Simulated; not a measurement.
# OCa3, PBE: a self-consistent calculation at fixed positions

Program: an electronic-structure code (development build), plane waves with its own PAW datasets. The cell is a crystal's, with a point defect. It was generated, and needn't be a real material.

## Input

Lengths are in Å, energies in eV and positions fractional. Keys for the starting density, mixing and convergence are left out.

```yaml
crystal:
  lattice:
    - [4.829501, 0.01153, -0.033837]
    - [0.01153, 4.851181, -0.035848]
    - [-0.033837, -0.035848, 4.77777]
  atoms:
    - { symbol: O, position: [0.499881, 0.502853, 0.500862] }
    - { symbol: Ca, position: [0.994249, 0.500813, 0.507575] }
    - { symbol: Ca, position: [0.496298, 0.008737, 0.490775] }
    - { symbol: Ca, position: [0.513225, 0.495461, 0.991298] }
kpoints:
  mp_grid: { grid: [4, 4, 4], shift: [0.0, 0.0, 0.0] }
magnetization:
  spin_polarized: false
scf:
  occupations: { method: fermi_dirac }
  lower_state_search: "off"
hamiltonian:
  pseudopotentials: { kind: paw }
  xc: pbe
basis:
  ecutwfc: 420
```

## Result

- Free energy: -6019.9365 eV per cell, -1504.9841 eV per atom (its zero depends on the PAW datasets)
- Energy extrapolated to zero smearing: -6019.8847 eV per cell
- Valence electrons: 36
- k-points at the start of the run: 36
- Spin: not polarised

Electrons near each atom are the smooth valence density's integral over a sphere (radii in Å: O 0.95, Ca 1.40). The spheres may overlap, only waves up to 11 Å⁻¹ are summed, and the values aren't ionic charges.

| Atom | Electrons |
|---|---|
| O 1 | 5.66 |
| Ca 2 | 8.49 |
| Ca 3 | 8.48 |
| Ca 4 | 8.51 |

Long-wave Fourier components of the smooth valence density, as its integral over the cell times exp(-iG·r), in electrons:

| h k l | d, Å | Re | Im |
|---|---|---|---|
| 0 1 0 | 4.851 | -12.9 | -0.50 |
| 1 0 0 | 4.829 | -12.8 | 0.72 |
| 0 0 1 | 4.777 | -12.7 | 0.37 |
| 1 1 0 | 3.430 | -1.23 | -0.41 |
| 0 1 -1 | 3.429 | -1.20 | 1.06 |
| 1 0 -1 | 3.420 | -1.15 | 0.15 |
| 1 -1 0 | 3.414 | -1.22 | -1.32 |
| 0 1 1 | 3.379 | -1.16 | -0.95 |
| 1 0 1 | 3.373 | -1.19 | 0.69 |
| 1 1 -1 | 2.814 | 11.4 | -0.59 |
| 1 -1 1 | 2.779 | 11.3 | 0.33 |
| 1 -1 -1 | 2.777 | 11.3 | -0.40 |
| 1 1 1 | 2.760 | 11.3 | 0.15 |
| 0 2 0 | 2.425 | 17.8 | -0.42 |

This state isn't known to be the ground state.
